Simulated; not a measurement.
# MgI2, a composed functional: a self-consistent calculation at fixed positions

Program: an electronic-structure code (development build), plane waves with its own PAW datasets. The cell matches entry 2013551 of the Crystallography Open Database, at 1.016 times its volume per atom.

## Input

Lengths are in Å, energies in eV and positions fractional. Keys for the starting density, mixing and convergence are left out.

```yaml
crystal:
  lattice:
    - [4.176287, 0.0, 0.0]
    - [-2.088144, 3.616771, 0.0]
    - [0.0, 0.0, 6.899315]
  atoms:
    - { symbol: Mg, position: [0.0, 0.0, 0.0] }
    - { symbol: I, position: [0.3333, 0.6667, 0.75763] }
    - { symbol: I, position: [0.6667, 0.3333, 0.24237] }
kpoints:
  mp_grid: { grid: [5, 5, 3], shift: [0.0, 0.0, 0.5] }
magnetization:
  spin_polarized: false
scf:
  occupations: { method: fermi_dirac, width: 0.0243 }
  lower_state_search: "off"
hamiltonian:
  pseudopotentials: { kind: paw }
  xc:
    exchange: { pbe: { weight: 1.0, kappa: 0.821, mu: 0.1034 } }
    correlation: lyp
basis:
  ecutwfc: 420
```

## Result

- Free energy: -16707.5210 eV per cell, -5569.1737 eV per atom (its zero depends on the PAW datasets)
- Energy extrapolated to zero smearing: -16707.5210 eV per cell
- Valence electrons: 44
- k-points at the start of the run: 24
- Spin: not polarised

Electrons near each atom are the smooth valence density's integral over a sphere (radii in Å: Mg 1.40, I 1.40). The spheres may overlap, only waves up to 11 Å⁻¹ are summed, and the values aren't ionic charges.

| Atom | Electrons |
|---|---|
| Mg 1 | 8.80 |
| I 2 | 15.14 |
| I 3 | 15.14 |

Long-wave Fourier components of the smooth valence density, as its integral over the cell times exp(-iG·r), in electrons:

| h k l | d, Å | Re | Im |
|---|---|---|---|
| 0 0 1 | 6.899 | 10.5 | 0.00 |
| 1 -1 0 | 3.617 | -4.13 | 0.00 |
| 0 1 0 | 3.617 | -4.12 | 0.00 |
| 1 0 0 | 3.617 | -4.12 | 0.00 |
| 0 0 2 | 3.450 | -15.0 | 0.00 |
| 1 -1 1 | 3.203 | -11.8 | 0.00 |
| 1 -1 -1 | 3.203 | 25.2 | 0.00 |
| 0 1 1 | 3.203 | -11.8 | 0.00 |
| 0 1 -1 | 3.203 | 25.2 | 0.00 |
| 1 0 1 | 3.203 | 25.2 | 0.00 |
| 1 0 -1 | 3.203 | -11.8 | 0.00 |
| 1 -1 2 | 2.496 | 13.4 | 0.00 |
| 1 -1 -2 | 2.496 | 16.4 | 0.00 |
| 0 1 2 | 2.496 | 13.4 | 0.00 |

This state isn't known to be the ground state.
